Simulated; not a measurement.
# LaO6Sr2Ru, r2SCAN: a self-consistent calculation at fixed positions

Program: an electronic-structure code (development build), plane waves with its own PAW datasets. The cell is a known structure type with other elements put in, at an estimated volume. It was generated, and needn't be a real material.

## Input

Lengths are in Å, energies in eV and positions fractional. Keys for the starting density, mixing and convergence are left out.

```yaml
crystal:
  lattice:
    - [2.927948, 2.977901, 4.181592]
    - [2.931054, -2.957485, 4.181592]
    - [5.907172, 0.0, 0.0]
  atoms:
    - { symbol: La, position: [0.5, 0.5, 0.0] }
    - { symbol: O, position: [0.207, 0.749, 0.296] }
    - { symbol: O, position: [0.793, 0.251, 0.704] }
    - { symbol: O, position: [0.803, 0.247, 0.236] }
    - { symbol: O, position: [0.197, 0.753, 0.764] }
    - { symbol: Sr, position: [0.752, 0.74, 0.258] }
    - { symbol: Sr, position: [0.248, 0.26, 0.742] }
    - { symbol: Ru, position: [0.0, 0.0, 0.5] }
    - { symbol: O, position: [0.262, 0.188, 0.278] }
    - { symbol: O, position: [0.738, 0.812, 0.722] }
kpoints:
  mp_grid: { grid: [4, 4, 4], shift: [0.0, 0.0, 0.0] }
magnetization:
  spin_polarized: false
scf:
  occupations: { method: fermi_dirac, width: 0.0197 }
  lower_state_search: "off"
hamiltonian:
  pseudopotentials: { kind: paw }
  xc: r2scan
basis:
  ecutwfc: 500
```

## Result

- Free energy: -22686.0963 eV per cell, -2268.6096 eV per atom (its zero depends on the PAW datasets)
- Energy extrapolated to zero smearing: -22686.0907 eV per cell
- Valence electrons: 83
- k-points at the start of the run: 36
- Spin: not polarised

Electrons near each atom are the smooth valence density's integral over a sphere (radii in Å: La 1.40, O 0.95, Sr 1.40, Ru 1.40). The spheres may overlap, only waves up to 11 Å⁻¹ are summed, and the values aren't ionic charges.

| Atom | Electrons |
|---|---|
| La 1 | 8.56 |
| O 2 | 5.74 |
| O 3 | 5.74 |
| O 4 | 5.73 |
| O 5 | 5.73 |
| Sr 6 | 7.95 |
| Sr 7 | 7.95 |
| Ru 8 | 16.23 |
| O 9 | 5.74 |
| O 10 | 5.74 |

Long-wave Fourier components of the smooth valence density, as its integral over the cell times exp(-iG·r), in electrons:

| h k l | d, Å | Re | Im |
|---|---|---|---|
| 1 0 0 | 4.846 | 11.4 | 0.00 |
| 0 0 1 | 4.838 | -10.3 | 0.00 |
| 0 1 0 | 4.835 | 8.89 | 0.00 |
| 1 1 1 | 4.812 | -9.57 | 0.00 |
| 0 1 1 | 4.188 | -16.3 | 0.00 |
| 1 0 1 | 4.186 | -16.1 | 0.00 |
| 1 1 0 | 4.182 | 15.8 | 0.00 |
| 1 0 -1 | 2.968 | -14.0 | 0.00 |
| 1 -1 0 | 2.968 | 13.2 | 0.00 |
| 0 1 -1 | 2.962 | -14.3 | 0.00 |
| 2 1 1 | 2.955 | -14.4 | 0.00 |
| 1 1 2 | 2.954 | 13.7 | 0.00 |
| 1 2 1 | 2.950 | -14.3 | 0.00 |
| 1 -1 -1 | 2.532 | -1.70 | 0.00 |

This state isn't known to be the ground state.
